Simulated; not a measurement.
# O3Sn2K2, r2SCAN: a self-consistent calculation at fixed positions

Program: an electronic-structure code (development build), plane waves with its own PAW datasets. The cell matches entry 1527186 of the Crystallography Open Database, at 0.991 times its volume per atom.

## Input

Lengths are in Å, energies in eV and positions fractional. Keys for the starting density, mixing and convergence are left out.

```yaml
crystal:
  lattice:
    - [2.99129177, 1.72702362, 4.76101395]
    - [-2.99129177, 1.72702362, 4.76101395]
    - [0.0, -3.45404724, 4.76101395]
  atoms:
    - { symbol: O, position: [0.0, 0.0, 0.5] }
    - { symbol: O, position: [0.5, 0.0, 0.0] }
    - { symbol: O, position: [0.0, 0.5, 0.0] }
    - { symbol: Sn, position: [0.24013, 0.24013, 0.24013] }
    - { symbol: Sn, position: [0.75987, 0.75987, 0.75987] }
    - { symbol: K, position: [0.0, 0.0, 0.0] }
    - { symbol: K, position: [0.5, 0.5, 0.5] }
kpoints:
  mp_grid: { grid: [4, 4, 4], shift: [0.0, 0.0, 0.0] }
magnetization:
  spin_polarized: false
scf:
  occupations: { method: fermi_dirac }
  lower_state_search: "off"
hamiltonian:
  pseudopotentials: { kind: paw }
  xc: r2scan
basis:
  ecutwfc: 500
```

## Result

- Free energy: -16871.2630 eV per cell, -2410.1804 eV per atom (its zero depends on the PAW datasets)
- Energy extrapolated to zero smearing: -16871.2630 eV per cell
- Valence electrons: 64
- k-points at the start of the run: 13
- Spin: not polarised

Electrons near each atom are the smooth valence density's integral over a sphere (radii in Å: O 0.95, Sn 1.40, K 1.40). The spheres may overlap, only waves up to 11 Å⁻¹ are summed, and the values aren't ionic charges.

| Atom | Electrons |
|---|---|
| O 1 | 5.74 |
| O 2 | 5.74 |
| O 3 | 5.74 |
| Sn 4 | 12.53 |
| Sn 5 | 12.53 |
| K 6 | 7.84 |
| K 7 | 7.84 |

Long-wave Fourier components of the smooth valence density, as its integral over the cell times exp(-iG·r), in electrons:

| h k l | d, Å | Re | Im |
|---|---|---|---|
| 0 1 0 | 4.870 | 6.81 | 0.00 |
| 1 0 0 | 4.870 | 6.81 | 0.00 |
| 0 0 1 | 4.870 | 6.81 | 0.00 |
| 1 1 1 | 4.761 | -20.3 | 0.00 |
| 1 0 1 | 4.194 | -12.8 | 0.00 |
| 1 1 0 | 4.194 | -12.8 | 0.00 |
| 0 1 1 | 4.194 | -12.8 | 0.00 |
| 1 -1 0 | 2.991 | 21.8 | 0.00 |
| 0 1 -1 | 2.991 | 21.8 | 0.00 |
| 1 0 -1 | 2.991 | 21.8 | 0.00 |
| 2 1 1 | 2.940 | 20.8 | 0.00 |
| 1 2 1 | 2.940 | 20.8 | 0.00 |
| 1 1 2 | 2.940 | 20.8 | 0.00 |
| 1 -1 1 | 2.549 | -11.3 | 0.00 |

This state isn't known to be the ground state.
